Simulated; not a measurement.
# BrAg2, PBEsol with spin-orbit coupling: a self-consistent calculation at fixed positions

Program: an electronic-structure code (development build), plane waves with its own PAW datasets. The cell is a known structure type with other elements put in, at an estimated volume. It was generated, and needn't be a real material.

## Input

Lengths are in Å, energies in eV and positions fractional. Keys for the starting density, mixing and convergence are left out.

```yaml
crystal:
  lattice:
    - [2.393732, 4.14606, 0.0]
    - [-2.393732, 4.14606, 0.0]
    - [0.0, 0.0, 3.319651]
  atoms:
    - { symbol: Br, position: [0.0, 0.0, 0.0] }
    - { symbol: Ag, position: [0.3333, 0.3334, 0.5] }
    - { symbol: Ag, position: [0.6666, 0.6667, 0.5] }
kpoints:
  mp_grid: { grid: [4, 4, 5], shift: [0.0, 0.0, 0.0] }
magnetization:
  noncollinear: true
  spin_orbit: true
scf:
  occupations: { method: fermi_dirac }
hamiltonian:
  pseudopotentials: { kind: paw_fr }
  xc: pbesol
basis:
  ecutwfc: 420
```

## Result

- Free energy: -17784.9607 eV per cell, -5928.3202 eV per atom (its zero depends on the PAW datasets)
- Energy extrapolated to zero smearing: -17784.9359 eV per cell
- Valence electrons: 45
- k-points at the start of the run: 21
- Spin: spinor wavefunctions, with every site's spin moment under 0.01 μB

Electrons near each atom are the smooth valence density's integral over a sphere (radii in Å: Br 1.40, Ag 1.40). The spheres may overlap, only waves up to 11 Å⁻¹ are summed, and the values aren't ionic charges.

| Atom | Electrons |
|---|---|
| Br 1 | 5.94 |
| Ag 2 | 17.91 |
| Ag 3 | 17.91 |

Long-wave Fourier components of the smooth valence density, as its integral over the cell times exp(-iG·r), in electrons:

| h k l | d, Å | Re | Im |
|---|---|---|---|
| 0 1 0 | 4.146 | -10.7 | 0.00 |
| 1 0 0 | 4.146 | -10.7 | 0.00 |
| 1 1 0 | 4.146 | -10.7 | 0.00 |
| 0 0 1 | 3.320 | -23.6 | 0.00 |
| 0 1 1 | 2.591 | 13.2 | 0.00 |
| 0 1 -1 | 2.591 | 13.2 | 0.00 |
| 1 0 1 | 2.591 | 13.2 | 0.00 |
| 1 0 -1 | 2.591 | 13.2 | 0.00 |
| 1 1 1 | 2.591 | 13.2 | 0.00 |
| 1 1 -1 | 2.591 | 13.2 | 0.00 |
| 1 -1 0 | 2.394 | 22.4 | 0.01 |
| 1 2 0 | 2.394 | 22.4 | -0.01 |
| 2 1 0 | 2.394 | 22.4 | 0.01 |
| 0 2 0 | 2.073 | -7.81 | 0.01 |

This state isn't known to be the ground state.
